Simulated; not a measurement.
# Ba2S6Ta2, PBEsol: a self-consistent calculation at fixed positions

Program: an electronic-structure code (development build), plane waves with its own PAW datasets. The cell is strained, with displaced atoms. It was generated, and needn't be a real material.

## Input

Lengths are in Å, energies in eV and positions fractional. Keys for the starting density, mixing and convergence are left out.

```yaml
crystal:
  lattice:
    - [6.959069, 0.038092, -0.044106]
    - [-3.446546, 5.962096, -0.038689]
    - [-0.037007, -0.058849, 5.738698]
  atoms:
    - { symbol: Ba, position: [0.313596, 0.654254, 0.738673] }
    - { symbol: Ba, position: [0.666478, 0.337188, 0.266749] }
    - { symbol: S, position: [0.131755, 0.301958, 0.243805] }
    - { symbol: S, position: [0.841998, 0.159018, 0.739133] }
    - { symbol: S, position: [0.653502, 0.832131, 0.2603] }
    - { symbol: S, position: [0.825648, 0.682705, 0.748809] }
    - { symbol: S, position: [0.17546, 0.840617, 0.246389] }
    - { symbol: S, position: [0.335794, 0.184199, 0.740651] }
    - { symbol: Ta, position: [0.01207, 0.996869, 0.007028] }
    - { symbol: Ta, position: [0.980808, 0.990977, 0.491788] }
kpoints:
  mp_grid: { grid: [3, 3, 3], shift: [0.5, 0.0, 0.5] }
magnetization:
  spin_polarized: false
scf:
  occupations: { method: fermi_dirac }
  lower_state_search: "off"
hamiltonian:
  pseudopotentials: { kind: paw }
  xc: pbesol
basis:
  ecutwfc: 420
```

## Result

- Free energy: -36662.3153 eV per cell, -3666.2315 eV per atom (its zero depends on the PAW datasets)
- Energy extrapolated to zero smearing: -36662.2478 eV per cell
- Valence electrons: 82
- k-points at the start of the run: 14
- Spin: not polarised

Electrons near each atom are the smooth valence density's integral over a sphere (radii in Å: Ba 1.40, S 1.32, Ta 1.40). The spheres may overlap, only waves up to 11 Å⁻¹ are summed, and the values aren't ionic charges.

| Atom | Electrons |
|---|---|
| Ba 1 | 7.29 |
| Ba 2 | 7.28 |
| S 3 | 5.61 |
| S 4 | 5.50 |
| S 5 | 5.42 |
| S 6 | 5.52 |
| S 7 | 5.46 |
| S 8 | 5.38 |
| Ta 9 | 11.55 |
| Ta 10 | 11.60 |

Long-wave Fourier components of the smooth valence density, as its integral over the cell times exp(-iG·r), in electrons:

| h k l | d, Å | Re | Im |
|---|---|---|---|
| 1 0 0 | 6.043 | 20.0 | 0.39 |
| 1 -1 0 | 5.986 | 19.9 | 0.57 |
| 0 1 0 | 5.980 | 19.6 | 0.18 |
| 0 0 1 | 5.737 | -1.92 | -0.94 |
| 1 0 -1 | 4.206 | -2.21 | -1.83 |
| 0 1 -1 | 4.183 | 2.65 | 1.81 |
| 1 -1 -1 | 4.144 | 3.12 | -1.79 |
| 1 -1 1 | 4.141 | -2.46 | -1.11 |
| 1 0 1 | 4.117 | 3.57 | -2.87 |
| 0 1 1 | 4.099 | -2.26 | -1.85 |
| 2 -1 0 | 3.479 | 16.9 | 2.35 |
| 1 1 0 | 3.475 | 17.3 | 0.28 |
| 1 -2 0 | 3.443 | 17.0 | 0.28 |
| 2 0 0 | 3.021 | 2.21 | -0.28 |

This state isn't known to be the ground state.
